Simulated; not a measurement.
# Cd2Cr4O8, a composed functional: a self-consistent calculation at fixed positions

Program: an electronic-structure code (development build), plane waves with its own PAW datasets. The cell is disordered. It was generated, and needn't be a real material.

## Input

Lengths are in Å, energies in eV and positions fractional. Keys for the starting density, mixing and convergence are left out.

```yaml
crystal:
  lattice:
    - [5.603909, 0.415168, -0.883174]
    - [-0.141602, 6.243395, 0.247013]
    - [-0.467028, -0.03164, 4.676631]
  atoms:
    - { symbol: Cd, position: [0.200618, 0.95331, 0.895674] }
    - { symbol: Cd, position: [0.730825, 0.137925, 0.682351] }
    - { symbol: Cr, position: [0.246384, 0.735983, 0.418631] }
    - { symbol: Cr, position: [0.731611, 0.752147, 0.449565] }
    - { symbol: Cr, position: [0.492869, 0.411508, 0.227951] }
    - { symbol: Cr, position: [0.288036, 0.338215, 0.673665] }
    - { symbol: O, position: [0.833966, 0.786822, 0.957116] }
    - { symbol: O, position: [0.074004, 0.622486, 0.773662] }
    - { symbol: O, position: [0.087211, 0.479936, 0.107486] }
    - { symbol: O, position: [0.891574, 0.030364, 0.266398] }
    - { symbol: O, position: [0.57951, 0.082504, 0.084241] }
    - { symbol: O, position: [0.934813, 0.457216, 0.389942] }
    - { symbol: O, position: [0.213969, 0.094671, 0.334622] }
    - { symbol: O, position: [0.829158, 0.292392, 0.109103] }
kpoints:
  mp_grid: { grid: [4, 3, 4], shift: [0.5, 0.0, 0.0] }
magnetization:
  spin_polarized: false
scf:
  occupations: { method: fermi_dirac }
  lower_state_search: "off"
hamiltonian:
  pseudopotentials: { kind: paw }
  xc: { exchange: rpbe, correlation: pbe }
basis:
  ecutwfc: 420
```

## Result

- Free energy: -34576.7668 eV per cell, -2469.7691 eV per atom (its zero depends on the PAW datasets)
- Energy extrapolated to zero smearing: -34576.5034 eV per cell
- Valence electrons: 144
- k-points at the start of the run: 24
- Spin: not polarised

Electrons near each atom are the smooth valence density's integral over a sphere (radii in Å: Cd 1.40, Cr 1.40, O 0.95). The spheres may overlap, only waves up to 11 Å⁻¹ are summed, and the values aren't ionic charges.

| Atom | Electrons |
|---|---|
| Cd 1 | 18.88 |
| Cd 2 | 18.86 |
| Cr 3 | 13.14 |
| Cr 4 | 13.06 |
| Cr 5 | 13.18 |
| Cr 6 | 13.19 |
| O 7 | 5.43 |
| O 8 | 5.51 |
| O 9 | 5.44 |
| O 10 | 5.45 |
| O 11 | 5.51 |
| O 12 | 5.50 |
| O 13 | 5.49 |
| O 14 | 5.49 |

Long-wave Fourier components of the smooth valence density, as the integral over the cell of the density times exp(-iG·r), in electrons:

| h k l | d, Å | Re | Im |
|---|---|---|---|
| 0 1 0 | 6.237 | 10.5 | -5.87 |
| 1 0 0 | 5.495 | 7.40 | -4.62 |
| 0 0 1 | 4.542 | -7.08 | -0.81 |
| 1 1 0 | 4.240 | 11.0 | 18.6 |
| 1 0 -1 | 4.043 | 0.02 | -11.7 |
| 1 -1 0 | 4.015 | -4.59 | -6.02 |
| 0 1 1 | 3.758 | 15.6 | 9.42 |
| 0 1 -1 | 3.591 | 4.60 | -21.1 |
| 1 -1 -1 | 3.396 | -3.14 | -7.50 |
| 1 1 -1 | 3.390 | 14.7 | -2.71 |
| 1 0 1 | 3.131 | 9.40 | -0.56 |
| 0 2 0 | 3.118 | -1.30 | 3.13 |
| 1 1 1 | 2.873 | -5.64 | -8.17 |
| 1 2 0 | 2.779 | 24.6 | -17.7 |

This state isn't known to be the ground state. Spin polarisation was switched off, and a magnetic state may lie much lower.
